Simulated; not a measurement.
# PtLa2Si4Al6, r2SCAN: a self-consistent calculation at fixed positions

Program: an electronic-structure code (development build), plane waves with its own PAW datasets. The cell is a known structure type with other elements put in, at an estimated volume. It was generated, and needn't be a real material.

## Input

Lengths are in Å, energies in eV and positions fractional. Keys for the starting density, mixing and convergence are left out.

```yaml
crystal:
  lattice:
    - [2.084889, 3.611132, 0.0]
    - [-2.084889, 3.611132, 0.0]
    - [0.0, -2.407421, 16.960039]
  atoms:
    - { symbol: Pt, position: [0.0, 0.0, 0.0] }
    - { symbol: La, position: [0.43376, 0.43386, 0.30138] }
    - { symbol: La, position: [0.56624, 0.56614, 0.69862] }
    - { symbol: Si, position: [0.13494, 0.13494, 0.40482] }
    - { symbol: Si, position: [0.86506, 0.86506, 0.59518] }
    - { symbol: Si, position: [0.73418, 0.73408, 0.20244] }
    - { symbol: Si, position: [0.26582, 0.26592, 0.79756] }
    - { symbol: Al, position: [0.81488, 0.81478, 0.44454] }
    - { symbol: Al, position: [0.18512, 0.18522, 0.55546] }
    - { symbol: Al, position: [0.68186, 0.68176, 0.04548] }
    - { symbol: Al, position: [0.31814, 0.31824, 0.95452] }
    - { symbol: Al, position: [0.0499, 0.0499, 0.1497] }
    - { symbol: Al, position: [0.9501, 0.9501, 0.8503] }
kpoints:
  mp_grid: { grid: [5, 5, 1], shift: [0.0, 0.0, 0.0] }
magnetization:
  spin_polarized: false
scf:
  occupations: { method: fermi_dirac }
  lower_state_search: "off"
hamiltonian:
  pseudopotentials: { kind: paw }
  xc: r2scan
basis:
  ecutwfc: 500
```

## Result

- Free energy: -30872.3285 eV per cell, -2374.7945 eV per atom (its zero depends on the PAW datasets)
- Energy extrapolated to zero smearing: -30872.2636 eV per cell
- Valence electrons: 74
- k-points at the start of the run: 13
- Spin: not polarised

Electrons near each atom are the smooth valence density's integral over a sphere (radii in Å: Pt 1.40, La 1.40, Si 1.40, Al 1.40). The spheres may overlap, only waves up to 11 Å⁻¹ are summed, and the values aren't ionic charges.

| Atom | Electrons |
|---|---|
| Pt 1 | 17.44 |
| La 2 | 8.32 |
| La 3 | 8.32 |
| Si 4 | 3.60 |
| Si 5 | 3.60 |
| Si 6 | 3.54 |
| Si 7 | 3.54 |
| Al 8 | 2.20 |
| Al 9 | 2.20 |
| Al 10 | 2.32 |
| Al 11 | 2.32 |
| Al 12 | 2.16 |
| Al 13 | 2.16 |

Long-wave Fourier components of the smooth valence density, as its integral over the cell times exp(-iG·r), in electrons:

| h k l | d, Å | Re | Im |
|---|---|---|---|
| 0 0 1 | 16.960 | 10.4 | 0.00 |
| 0 0 2 | 8.480 | 4.92 | 0.00 |
| 0 0 3 | 5.653 | 22.5 | 0.00 |
| 0 0 4 | 4.240 | 15.3 | 0.00 |
| 0 1 0 | 3.602 | 6.71 | 0.00 |
| 1 1 -1 | 3.602 | 6.71 | 0.00 |
| 1 0 0 | 3.602 | 6.72 | 0.00 |
| 0 1 -1 | 3.575 | 14.8 | 0.00 |
| 1 1 0 | 3.575 | 14.8 | 0.00 |
| 1 0 -1 | 3.575 | 14.8 | 0.00 |
| 0 1 1 | 3.474 | 11.4 | 0.00 |
| 1 1 -2 | 3.474 | 11.4 | 0.00 |
| 1 0 1 | 3.474 | 11.4 | 0.00 |
| 0 1 -2 | 3.403 | 14.1 | 0.00 |

This state isn't known to be the ground state.
